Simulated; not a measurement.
# Li2O3PrZnF6Sn, PBE: a self-consistent calculation at fixed positions

Program: an electronic-structure code (development build), plane waves with its own PAW datasets. The cell is a stack of two films. It was generated, and needn't be a real material.

## Input

Lengths are in Å, energies in eV and positions fractional. Keys for the starting density, mixing and convergence are left out.

```yaml
crystal:
  lattice:
    - [5.28433, 0.113097, 0.062915]
    - [-2.354347, -4.282362, -0.036899]
    - [0.101861, 0.019154, 8.637551]
  atoms:
    - { symbol: Li, position: [0.521421, 0.384613, 0.091945] }
    - { symbol: Li, position: [0.885129, 0.074619, 0.091729] }
    - { symbol: O, position: [0.208149, 0.243256, 0.287217] }
    - { symbol: O, position: [0.924209, 0.600447, 0.095456] }
    - { symbol: O, position: [0.48207, 0.87759, 0.098012] }
    - { symbol: Pr, position: [0.202399, 0.726592, 0.283349] }
    - { symbol: Zn, position: [0.812576, 0.274057, 0.764889] }
    - { symbol: F, position: [0.922162, 0.874326, 0.480266] }
    - { symbol: F, position: [0.447545, 0.943347, 0.592305] }
    - { symbol: F, position: [0.09982, 0.05204, 0.810608] }
    - { symbol: F, position: [0.050559, 0.381635, 0.499815] }
    - { symbol: F, position: [0.190238, 0.615401, 0.934682] }
    - { symbol: F, position: [0.529188, 0.500221, 0.725775] }
    - { symbol: Sn, position: [0.488014, 0.632606, 0.492598] }
kpoints:
  mp_grid: { grid: [4, 4, 2], shift: [0.0, 0.0, 0.5] }
magnetization:
  spin_polarized: false
scf:
  occupations: { method: fermi_dirac }
  lower_state_search: "off"
hamiltonian:
  pseudopotentials: { kind: paw }
  xc: pbe
basis:
  ecutwfc: 420
```

## Result

- Free energy: -23237.1213 eV per cell, -1659.7944 eV per atom (its zero depends on the PAW datasets)
- Energy extrapolated to zero smearing: -23236.9957 eV per cell
- Valence electrons: 105
- k-points at the start of the run: 16
- Spin: not polarised

Electrons near each atom are the smooth valence density's integral over a sphere (radii in Å: Li 1.40, O 0.95, Pr 1.40, Zn 1.40, F 0.96, Sn 1.40). The spheres may overlap, only waves up to 11 Å⁻¹ are summed, and the values aren't ionic charges.

| Atom | Electrons |
|---|---|
| Li 1 | 3.02 |
| Li 2 | 2.99 |
| O 3 | 5.54 |
| O 4 | 5.55 |
| O 5 | 5.60 |
| Pr 6 | 10.87 |
| Zn 7 | 10.54 |
| F 8 | 6.71 |
| F 9 | 6.77 |
| F 10 | 6.57 |
| F 11 | 6.75 |
| F 12 | 6.53 |
| F 13 | 6.62 |
| Sn 14 | 12.87 |

Long-wave Fourier components of the smooth valence density, as its integral over the cell times exp(-iG·r), in electrons:

| h k l | d, Å | Re | Im |
|---|---|---|---|
| 0 0 1 | 8.636 | -12.7 | 2.89 |
| 1 0 0 | 4.576 | 3.12 | -11.2 |
| 1 -1 0 | 4.388 | -6.94 | 12.9 |
| 0 0 2 | 4.318 | 2.15 | -2.50 |
| 0 1 0 | 4.231 | -8.59 | 9.74 |
| 1 0 1 | 4.075 | -5.99 | -1.75 |
| 1 0 -1 | 4.012 | 19.8 | 4.04 |
| 1 -1 1 | 3.947 | -12.2 | -9.19 |
| 1 -1 -1 | 3.878 | -10.2 | -10.8 |
| 0 1 -1 | 3.805 | -12.9 | -3.90 |
| 0 1 1 | 3.794 | 14.4 | -3.80 |
| 1 0 2 | 3.170 | 7.06 | 14.6 |
| 1 -1 2 | 3.112 | -1.76 | 18.4 |
| 1 0 -2 | 3.111 | -12.9 | -14.2 |

This state isn't known to be the ground state.
